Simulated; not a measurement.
# Cs2Sm2Te2, PBE +U: a self-consistent calculation at fixed positions

Program: an electronic-structure code (development build), plane waves with its own PAW datasets. The cell is a known structure type with other elements put in, at an estimated volume. It was generated, and needn't be a real material.

## Input

Lengths are in Å, energies in eV and positions fractional. Keys for the starting density, mixing and convergence are left out.

```yaml
crystal:
  lattice:
    - [6.50666861, 0.0, 0.0]
    - [0.0, 5.58058694, 0.0]
    - [0.0, 0.0, 7.5134163]
  atoms:
    - { symbol: Cs, position: [0.25, 0.5, 0.7107] }
    - { symbol: Cs, position: [0.75, 0.5, 0.2893] }
    - { symbol: Sm, position: [0.0, 0.0, 0.0] }
    - { symbol: Sm, position: [0.5, 0.0, 0.0] }
    - { symbol: Te, position: [0.25, 0.0, 0.2907] }
    - { symbol: Te, position: [0.75, 0.0, 0.7093] }
kpoints:
  mp_grid: { grid: [3, 3, 3], shift: [0.0, 0.5, 0.5] }
magnetization:
  spin_polarized: true
scf:
  occupations: { method: fermi_dirac, width: 0.0318 }
hamiltonian:
  pseudopotentials: { kind: paw }
  xc: pbe
  hubbard:
    projectors: all-electron-ortho-atomic
    sites: [{ species: Sm, l: f, u_eff: 3.59 }]
basis:
  ecutwfc: 420
```

## Result

- Free energy: -41790.4265 eV per cell, -6965.0711 eV per atom (its zero depends on the PAW datasets)
- Energy extrapolated to zero smearing: -41790.4230 eV per cell
- Valence electrons: 82
- k-points at the start of the run: 8
- Spin: collinear
- Total spin moment of the cell: about 12.7 μB

Electrons near each atom are the smooth valence density's integral over a sphere (radii in Å: Cs 1.40, Sm 1.40, Te 1.40). The spheres may overlap, only waves up to 11 Å⁻¹ are summed, and the values aren't ionic charges. The spin moments are the program's own, from other spheres that don't overlap.

| Atom | Electrons | Spin moment, μB |
|---|---|---|
| Cs 1 | 6.68 | 0.04 |
| Cs 2 | 6.68 | 0.04 |
| Sm 3 | 14.07 | 5.82 |
| Sm 4 | 14.07 | 5.82 |
| Te 5 | 14.33 | -0.04 |
| Te 6 | 14.33 | -0.04 |

Long-wave Fourier components of the smooth valence density, as its integral over the cell times exp(-iG·r), in electrons:

| h k l | d, Å | Re | Im |
|---|---|---|---|
| 0 0 1 | 7.513 | 17.4 | 0.00 |
| 0 1 0 | 5.581 | 41.0 | 0.00 |
| 1 0 1 | 4.919 | -14.3 | 0.00 |
| 1 0 -1 | 4.919 | 14.3 | 0.00 |
| 0 1 1 | 4.480 | 19.8 | 0.00 |
| 0 1 -1 | 4.480 | 19.8 | 0.00 |
| 0 0 2 | 3.757 | -6.07 | 0.00 |
| 1 1 1 | 3.690 | -29.6 | 0.00 |
| 1 1 -1 | 3.690 | 29.6 | 0.00 |
| 1 -1 1 | 3.690 | -29.6 | 0.00 |
| 1 -1 -1 | 3.690 | 29.6 | 0.00 |
| 1 0 2 | 3.253 | 6.23 | 0.00 |
| 1 0 -2 | 3.253 | -6.23 | 0.00 |
| 2 0 0 | 3.253 | -8.41 | 0.00 |

This state isn't known to be the ground state. An open f shell has many self-consistent states, and a run often ends in a higher one.
